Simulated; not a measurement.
# O2Rb2Zn, PBE: a self-consistent calculation at fixed positions

Program: an electronic-structure code (development build), plane waves with its own PAW datasets. The cell is a known structure type with other elements put in, then strained and with its atoms displaced. It was generated, and needn't be a real material.

## Input

Lengths are in Å, energies in eV and positions fractional. Keys for the starting density, mixing and convergence are left out.

```yaml
crystal:
  lattice:
    - [-0.013554, 3.882974, -0.013721]
    - [4.517142, -0.013554, -0.020347]
    - [2.286749, 1.958281, -6.791631]
  atoms:
    - { symbol: O, position: [0.146997, 0.141166, 0.718305] }
    - { symbol: O, position: [0.87456, 0.848155, 0.285087] }
    - { symbol: Rb, position: [0.336512, 0.343742, 0.324397] }
    - { symbol: Rb, position: [0.669661, 0.6654, 0.673201] }
    - { symbol: Zn, position: [0.011092, 0.006914, 0.993599] }
kpoints:
  mp_grid: { grid: [5, 4, 3], shift: [0.0, 0.0, 0.5] }
magnetization:
  spin_polarized: false
scf:
  occupations: { method: fermi_dirac, width: 0.1 }
  lower_state_search: "off"
hamiltonian:
  pseudopotentials: { kind: paw }
  xc: pbe
basis:
  ecutwfc: 420
```

## Result

- Free energy: -10989.4176 eV per cell, -2197.8835 eV per atom (its zero depends on the PAW datasets)
- Energy extrapolated to zero smearing: -10989.4175 eV per cell
- Valence electrons: 42
- k-points at the start of the run: 31
- Spin: not polarised

Electrons near each atom are the smooth valence density's integral over a sphere (radii in Å: O 0.95, Rb 1.40, Zn 1.40). The spheres may overlap, only waves up to 11 Å⁻¹ are summed, and the values aren't ionic charges.

| Atom | Electrons |
|---|---|
| O 1 | 5.54 |
| O 2 | 5.50 |
| Rb 3 | 7.50 |
| Rb 4 | 7.50 |
| Zn 5 | 11.46 |

Long-wave Fourier components of the smooth valence density, as its integral over the cell times exp(-iG·r), in electrons:

| h k l | d, Å | Re | Im |
|---|---|---|---|
| 0 0 1 | 6.774 | 1.57 | 0.39 |
| 0 1 1 | 4.298 | 10.9 | 0.26 |
| 0 1 0 | 4.273 | 10.1 | -0.02 |
| 1 0 1 | 3.740 | 9.71 | -0.69 |
| 1 0 0 | 3.726 | 10.7 | -1.00 |
| 0 0 2 | 3.387 | -6.08 | 0.82 |
| 0 1 2 | 3.209 | 9.38 | 0.10 |
| 0 1 -1 | 3.178 | 8.99 | -1.41 |
| 1 0 2 | 2.955 | 8.39 | 0.77 |
| 1 -1 0 | 2.954 | 25.4 | -1.04 |
| 1 1 1 | 2.935 | 25.2 | -1.33 |
| 1 0 -1 | 2.934 | 8.57 | -0.69 |
| 1 -1 -1 | 2.709 | 3.16 | -0.43 |
| 1 -1 1 | 2.707 | 2.59 | 0.32 |

This state isn't known to be the ground state.
